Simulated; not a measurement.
# ThPd2Si2, PBE: a self-consistent calculation at fixed positions

Program: an electronic-structure code (development build), plane waves with its own PAW datasets. The cell is a known structure type with other elements put in, at an estimated volume. It was generated, and needn't be a real material.

## Input

Lengths are in Å, energies in eV and positions fractional. Keys for the starting density, mixing and convergence are left out.

```yaml
crystal:
  lattice:
    - [0.0, 4.207485, 0.0]
    - [4.207485, 0.0, 0.0]
    - [2.103742, 2.103742, -5.073007]
  atoms:
    - { symbol: Th, position: [0.0, 0.0, 0.0] }
    - { symbol: Pd, position: [0.75, 0.25, 0.5] }
    - { symbol: Pd, position: [0.25, 0.75, 0.5] }
    - { symbol: Si, position: [0.375, 0.375, 0.25] }
    - { symbol: Si, position: [0.625, 0.625, 0.75] }
kpoints:
  mp_grid: { grid: [5, 5, 4], shift: [0.0, 0.0, 0.0] }
magnetization:
  spin_polarized: false
scf:
  occupations: { method: fermi_dirac }
  lower_state_search: "off"
hamiltonian:
  pseudopotentials: { kind: paw }
  xc: pbe
basis:
  ecutwfc: 420
```

## Result

- Free energy: -28455.6378 eV per cell, -5691.1276 eV per atom (its zero depends on the PAW datasets)
- Energy extrapolated to zero smearing: -28455.5966 eV per cell
- Valence electrons: 56
- k-points at the start of the run: 33
- Spin: not polarised

Electrons near each atom are the smooth valence density's integral over a sphere (radii in Å: Th 1.40, Pd 1.40, Si 1.40). The spheres may overlap, only waves up to 11 Å⁻¹ are summed, and the values aren't ionic charges.

| Atom | Electrons |
|---|---|
| Th 1 | 8.49 |
| Pd 2 | 17.58 |
| Pd 3 | 17.58 |
| Si 4 | 3.65 |
| Si 5 | 3.65 |

Long-wave Fourier components of the smooth valence density, as its integral over the cell times exp(-iG·r), in electrons:

| h k l | d, Å | Re | Im |
|---|---|---|---|
| 0 0 1 | 5.073 | -22.8 | 0.00 |
| 0 1 0 | 3.886 | 3.14 | 0.00 |
| 0 1 1 | 3.886 | 3.14 | 0.00 |
| 1 0 0 | 3.886 | 3.14 | 0.00 |
| 1 0 1 | 3.886 | 3.14 | 0.00 |
| 1 1 1 | 2.975 | -17.4 | 0.00 |
| 1 -1 0 | 2.975 | -17.4 | 0.00 |
| 0 1 2 | 2.636 | 3.72 | 0.00 |
| 0 1 -1 | 2.636 | 3.72 | 0.00 |
| 1 0 2 | 2.636 | 3.72 | 0.00 |
| 1 0 -1 | 2.636 | 3.72 | 0.00 |
| 1 1 2 | 2.566 | 22.8 | 0.00 |
| 1 -1 1 | 2.566 | 22.8 | 0.00 |
| 1 -1 -1 | 2.566 | 22.8 | 0.00 |

This state isn't known to be the ground state.
